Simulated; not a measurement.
# Ho4Ge4In, r2SCAN: a self-consistent calculation at fixed positions

Program: an electronic-structure code (development build), plane waves with its own PAW datasets. The system is an isolated atom, molecule or cluster in a periodic box.

## Input

Lengths are in Å, energies in eV and positions fractional. Keys for the starting density, mixing and convergence are left out.

```yaml
crystal:
  lattice:
    - [15.526284, 0.0, 0.0]
    - [0.0, 15.526284, 0.0]
    - [0.0, 0.0, 15.526284]
  atoms:
    - { symbol: Ho, position: [0.336351595, 0.363765162, 0.52697766] }
    - { symbol: Ge, position: [0.387063443, 0.5, 0.644990444] }
    - { symbol: Ge, position: [0.337203289, 0.5, 0.384908473] }
    - { symbol: Ho, position: [0.663648405, 0.363765162, 0.47302234] }
    - { symbol: Ho, position: [0.336351595, 0.636234838, 0.52697766] }
    - { symbol: Ge, position: [0.662796711, 0.5, 0.615091527] }
    - { symbol: Ho, position: [0.663648405, 0.636234838, 0.47302234] }
    - { symbol: In, position: [0.5, 0.5, 0.5] }
    - { symbol: Ge, position: [0.612936557, 0.5, 0.355009556] }
kpoints:
  mp_grid: { grid: [1, 1, 1], shift: [0.0, 0.0, 0.0] }
magnetization:
  spin_polarized: false
scf:
  occupations: { method: fermi_dirac }
hamiltonian:
  pseudopotentials: { kind: paw }
  xc: r2scan
basis:
  ecutwfc: 500
```

## Result

- Free energy: -68125.0562 eV per cell, -7569.4507 eV per atom (its zero depends on the PAW datasets)
- Energy extrapolated to zero smearing: -68124.1555 eV per cell
- Valence electrons: 153
- k-points at the start of the run: 1
- Spin: not polarised

Electrons near each atom are the smooth valence density's integral over a sphere (radii in Å: Ho 1.40, Ge 1.40, In 1.40). The spheres may overlap, only waves up to 11 Å⁻¹ are summed, and the values aren't ionic charges.

| Atom | Electrons |
|---|---|
| Ho 1 | 18.85 |
| Ge 2 | 12.70 |
| Ge 3 | 12.58 |
| Ho 4 | 18.85 |
| Ho 5 | 18.85 |
| Ge 6 | 12.58 |
| Ho 7 | 18.85 |
| In 8 | 11.42 |
| Ge 9 | 12.70 |

Long-wave Fourier components of the smooth valence density, as its integral over the cell times exp(-iG·r), in electrons:

| h k l | d, Å | Re | Im |
|---|---|---|---|
| 0 0 1 | 15.526 | -131 | 0.00 |
| 0 1 0 | 15.526 | -122 | 0.00 |
| 1 0 0 | 15.526 | -90.6 | 0.00 |
| 0 1 1 | 10.979 | 101 | 0.00 |
| 0 1 -1 | 10.979 | 101 | 0.00 |
| 1 0 1 | 10.979 | 86.4 | 0.00 |
| 1 0 -1 | 10.979 | 66.4 | 0.00 |
| 1 1 0 | 10.979 | 74.6 | 0.00 |
| 1 -1 0 | 10.979 | 74.6 | 0.00 |
| 1 1 1 | 8.964 | -67.4 | 0.00 |
| 1 1 -1 | 8.964 | -55.2 | 0.00 |
| 1 -1 1 | 8.964 | -67.4 | 0.00 |
| 1 -1 -1 | 8.964 | -55.2 | 0.00 |
| 0 0 2 | 7.763 | 80.3 | 0.00 |

This state isn't known to be the ground state.
